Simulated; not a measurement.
# Sr2Fe2Cl6, r2SCAN: a self-consistent calculation at fixed positions

Program: an electronic-structure code (development build), plane waves with its own PAW datasets. The cell is a known structure type with other elements put in, at an estimated volume. It was generated, and needn't be a real material.

## Input

Lengths are in Å, energies in eV and positions fractional. Keys for the starting density, mixing and convergence are left out.

```yaml
crystal:
  lattice:
    - [6.666253, 0.0, 0.0]
    - [-3.333127, 5.773149, 0.0]
    - [0.0, 0.0, 5.247993]
  atoms:
    - { symbol: Sr, position: [0.33333, 0.66667, 0.24064] }
    - { symbol: Sr, position: [0.66667, 0.33333, 0.74064] }
    - { symbol: Fe, position: [0.0, 0.0, 0.99046] }
    - { symbol: Fe, position: [0.0, 0.0, 0.49046] }
    - { symbol: Cl, position: [0.16846, 0.33692, 0.73768] }
    - { symbol: Cl, position: [0.66308, 0.83154, 0.74047] }
    - { symbol: Cl, position: [0.16846, 0.83154, 0.74047] }
    - { symbol: Cl, position: [0.83154, 0.66308, 0.24047] }
    - { symbol: Cl, position: [0.33692, 0.16846, 0.24047] }
    - { symbol: Cl, position: [0.83154, 0.16846, 0.24047] }
kpoints:
  mp_grid: { grid: [3, 3, 4], shift: [0.0, 0.0, 0.0] }
magnetization:
  spin_polarized: false
scf:
  occupations: { method: cold, width: 0.0139 }
  lower_state_search: "off"
hamiltonian:
  pseudopotentials: { kind: paw }
  xc: r2scan
basis:
  ecutwfc: 500
```

## Result

- Free energy: -22595.7387 eV per cell, -2259.5739 eV per atom (its zero depends on the PAW datasets)
- Energy extrapolated to zero smearing: -22595.7387 eV per cell
- Valence electrons: 94
- k-points at the start of the run: 14
- Spin: not polarised

Electrons near each atom are the smooth valence density's integral over a sphere (radii in Å: Sr 1.40, Fe 1.40, Cl 1.28). The spheres may overlap, only waves up to 11 Å⁻¹ are summed, and the values aren't ionic charges.

| Atom | Electrons |
|---|---|
| Sr 1 | 7.89 |
| Sr 2 | 7.89 |
| Fe 3 | 16.01 |
| Fe 4 | 16.02 |
| Cl 5 | 6.36 |
| Cl 6 | 6.36 |
| Cl 7 | 6.36 |
| Cl 8 | 6.36 |
| Cl 9 | 6.36 |
| Cl 10 | 6.36 |

Long-wave Fourier components of the smooth valence density, as its integral over the cell times exp(-iG·r), in electrons:

| h k l | d, Å | Re | Im |
|---|---|---|---|
| 0 1 0 | 5.773 | 26.7 | 0.00 |
| 1 0 0 | 5.773 | 26.7 | 0.00 |
| 1 -1 0 | 5.773 | 26.7 | 0.00 |
| 0 0 1 | 5.248 | -0.10 | -0.01 |
| 0 1 1 | 3.883 | 1.84 | 0.17 |
| 0 1 -1 | 3.883 | -1.75 | 0.16 |
| 1 0 1 | 3.883 | -1.85 | -0.03 |
| 1 0 -1 | 3.883 | 1.77 | -0.02 |
| 1 -1 1 | 3.883 | 1.77 | 0.02 |
| 1 -1 -1 | 3.883 | -1.85 | 0.03 |
| 1 1 0 | 3.333 | 26.5 | 0.00 |
| 1 -2 0 | 3.333 | 26.5 | 0.00 |
| 2 -1 0 | 3.333 | 26.5 | 0.00 |
| 0 2 0 | 2.887 | 8.18 | 0.00 |

This state isn't known to be the ground state.
